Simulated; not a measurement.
# NCOSH5, a composed functional: a self-consistent calculation at fixed positions

Program: an electronic-structure code (development build), plane waves with its own PAW datasets. The system is an isolated atom, molecule or cluster in a periodic box.

## Input

Lengths are in Å, energies in eV and positions fractional. Keys for the starting density, mixing and convergence are left out.

```yaml
crystal:
  lattice:
    - [13.206033, 0.0, 0.0]
    - [0.0, 11.291478, 0.0]
    - [0.0, 0.0, 12.413707]
  atoms:
    - { symbol: "N", position: [0.57377902, 0.567816664, 0.556689998] }
    - { symbol: C, position: [0.550620429, 0.479519229, 0.471688227] }
    - { symbol: O, position: [0.460213783, 0.411780291, 0.498388959] }
    - { symbol: S, position: [0.352082147, 0.497871179, 0.473162829] }
    - { symbol: H, position: [0.574869742, 0.508210138, 0.625445632] }
    - { symbol: H, position: [0.647917853, 0.588219709, 0.542676012] }
    - { symbol: H, position: [0.538341877, 0.529913164, 0.395139525] }
    - { symbol: H, position: [0.609029349, 0.422148049, 0.464076079] }
    - { symbol: H, position: [0.370059772, 0.516966321, 0.374554368] }
kpoints:
  mp_grid: { grid: [1, 1, 1], shift: [0.0, 0.0, 0.0] }
magnetization:
  spin_polarized: false
scf:
  occupations: { method: fermi_dirac }
  lower_state_search: "off"
hamiltonian:
  pseudopotentials: { kind: paw }
  xc: { exchange: { rpbe: 0.52, b88: 0.48 }, correlation: pbe }
basis:
  ecutwfc: 420
```

## Result

- Free energy: -2190.2464 eV per cell, -243.3607 eV per atom (its zero depends on the PAW datasets)
- Energy extrapolated to zero smearing: -2190.2464 eV per cell
- Valence electrons: 26
- k-points at the start of the run: 1
- Spin: not polarised

Electrons near each atom are the smooth valence density's integral over a sphere (radii in Å: N 1.02, C 1.06, O 0.95, S 1.32, H 0.66). The spheres may overlap, only waves up to 11 Å⁻¹ are summed, and the values aren't ionic charges.

| Atom | Electrons |
|---|---|
| N 1 | 5.37 |
| C 2 | 4.81 |
| O 3 | 5.77 |
| S 4 | 5.73 |
| H 5 | 0.86 |
| H 6 | 0.97 |
| H 7 | 0.86 |
| H 8 | 1.00 |
| H 9 | 0.86 |

Long-wave Fourier components of the smooth valence density, as its integral over the cell times exp(-iG·r), in electrons:

| h k l | d, Å | Re | Im |
|---|---|---|---|
| 1 0 0 | 13.206 | -21.1 | -1.46 |
| 0 0 1 | 12.414 | -24.0 | -0.46 |
| 0 1 0 | 11.291 | -23.3 | -1.26 |
| 1 0 1 | 9.045 | 17.5 | 1.54 |
| 1 0 -1 | 9.045 | 21.4 | 1.34 |
| 1 1 0 | 8.582 | 17.1 | 2.80 |
| 1 -1 0 | 8.582 | 20.5 | 0.04 |
| 0 1 1 | 8.353 | 20.4 | 2.01 |
| 0 1 -1 | 8.353 | 22.4 | 0.87 |
| 1 1 1 | 7.059 | -13.1 | -3.60 |
| 1 1 -1 | 7.059 | -18.3 | -2.22 |
| 1 -1 1 | 7.059 | -18.0 | 0.41 |
| 1 -1 -1 | 7.059 | -19.9 | -0.13 |
| 2 0 0 | 6.603 | 10.5 | -0.14 |

This state isn't known to be the ground state.
